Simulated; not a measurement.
# Bi2Au4, r2SCAN: a self-consistent calculation at fixed positions

Program: an electronic-structure code (development build), plane waves with its own PAW datasets. The cell is a known structure type with other elements put in, at an estimated volume. It was generated, and needn't be a real material.

## Input

Lengths are in Å, energies in eV and positions fractional. Keys for the starting density, mixing and convergence are left out.

```yaml
crystal:
  lattice:
    - [-2.329572, 3.71195, 4.081212]
    - [4.659145, 0.0, 0.0]
    - [2.329572, 3.71195, -4.081212]
  atoms:
    - { symbol: Bi, position: [0.8, 0.55, 0.7] }
    - { symbol: Bi, position: [0.2, 0.45, 0.3] }
    - { symbol: Au, position: [0.22, 0.16, 0.9] }
    - { symbol: Au, position: [0.6, 0.16, 0.28] }
    - { symbol: Au, position: [0.78, 0.84, 0.1] }
    - { symbol: Au, position: [0.4, 0.84, 0.72] }
kpoints:
  mp_grid: { grid: [4, 5, 4], shift: [0.5, 0.0, 0.5] }
magnetization:
  spin_polarized: false
scf:
  occupations: { method: fermi_dirac, width: 0.0181 }
  lower_state_search: "off"
hamiltonian:
  pseudopotentials: { kind: paw }
  xc: r2scan
basis:
  ecutwfc: 500
```

## Result

- Free energy: -77475.4057 eV per cell, -12912.5676 eV per atom (its zero depends on the PAW datasets)
- Energy extrapolated to zero smearing: -77475.4036 eV per cell
- Valence electrons: 106
- k-points at the start of the run: 26
- Spin: not polarised

Electrons near each atom are the smooth valence density's integral over a sphere (radii in Å: Bi 1.40, Au 1.40). The spheres may overlap, only waves up to 11 Å⁻¹ are summed, and the values aren't ionic charges.

| Atom | Electrons |
|---|---|
| Bi 1 | 12.62 |
| Bi 2 | 12.62 |
| Au 3 | 17.84 |
| Au 4 | 17.84 |
| Au 5 | 17.84 |
| Au 6 | 17.84 |

Long-wave Fourier components of the smooth valence density, as its integral over the cell times exp(-iG·r), in electrons:

| h k l | d, Å | Re | Im |
|---|---|---|---|
| 0 0 1 | 5.492 | 12.8 | 0.00 |
| 1 0 0 | 5.492 | -12.8 | 0.00 |
| 1 0 -1 | 4.081 | -8.14 | 0.00 |
| 1 -1 -1 | 4.046 | 11.6 | 0.00 |
| 0 1 0 | 4.046 | 11.6 | 0.00 |
| 1 0 1 | 3.712 | 21.0 | 0.00 |
| 1 -1 -2 | 2.837 | 23.5 | 0.00 |
| 2 -1 -1 | 2.837 | -23.5 | 0.00 |
| 0 1 -1 | 2.837 | 23.5 | 0.00 |
| 1 1 0 | 2.837 | -23.5 | 0.00 |
| 0 0 2 | 2.746 | -24.9 | 0.00 |
| 2 0 0 | 2.746 | -24.9 | 0.00 |
| 0 1 2 | 2.735 | 30.2 | 0.00 |
| 1 1 1 | 2.735 | 30.2 | 0.00 |

This state isn't known to be the ground state.
